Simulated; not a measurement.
# I2Zn, PBE: a self-consistent calculation at fixed positions

Program: an electronic-structure code (development build), plane waves with its own PAW datasets. The cell is a crystal's, with a point defect. It was generated, and needn't be a real material.

## Input

Lengths are in Å, energies in eV and positions fractional. Keys for the starting density, mixing and convergence are left out.

```yaml
crystal:
  lattice:
    - [4.195011, -0.083613, 0.050435]
    - [-2.169916, 3.60576, -0.054539]
    - [-2.036595, 1.172697, 7.083606]
  atoms:
    - { symbol: I, position: [0.985813, 0.970657, 0.00544] }
    - { symbol: I, position: [0.321039, 0.789019, 0.741616] }
    - { symbol: Zn, position: [0.726976, 0.321389, 0.204934] }
kpoints:
  mp_grid: { grid: [5, 5, 3], shift: [0.5, 0.5, 0.5] }
magnetization:
  spin_polarized: false
scf:
  occupations: { method: fermi_dirac }
  lower_state_search: "off"
hamiltonian:
  pseudopotentials: { kind: paw }
  xc: pbe
basis:
  ecutwfc: 420
```

## Result

- Free energy: -18343.1840 eV per cell, -6114.3947 eV per atom (its zero depends on the PAW datasets)
- Energy extrapolated to zero smearing: -18343.1767 eV per cell
- Valence electrons: 46
- k-points at the start of the run: 38
- Spin: not polarised

Electrons near each atom are the smooth valence density's integral over a sphere (radii in Å: I 1.40, Zn 1.40). The spheres may overlap, only waves up to 11 Å⁻¹ are summed, and the values aren't ionic charges.

| Atom | Electrons |
|---|---|
| I 1 | 15.13 |
| I 2 | 15.14 |
| Zn 3 | 10.99 |

Long-wave Fourier components of the smooth valence density, as the integral over the cell of the density times exp(-iG·r), in electrons:

| h k l | d, Å | Re | Im |
|---|---|---|---|
| 0 0 1 | 7.116 | 17.5 | 4.19 |
| 1 -1 -1 | 3.607 | 17.3 | 1.85 |
| 0 0 2 | 3.558 | -7.72 | -7.12 |
| 0 1 0 | 3.522 | 10.1 | 5.08 |
| 1 0 0 | 3.510 | 5.00 | -0.42 |
| 1 -1 0 | 3.508 | -7.38 | -3.92 |
| 0 1 1 | 3.363 | -8.71 | 5.12 |
| 1 0 -1 | 3.357 | -7.55 | 7.91 |
| 1 -1 -2 | 2.989 | 28.0 | -3.03 |
| 0 1 -1 | 2.984 | 25.6 | -6.30 |
| 1 0 1 | 2.973 | 26.9 | 0.16 |
| 1 -1 1 | 2.827 | 1.71 | -5.59 |
| 0 1 2 | 2.714 | 6.81 | -0.19 |
| 1 0 -2 | 2.714 | 10.6 | 2.10 |

This state isn't known to be the ground state.
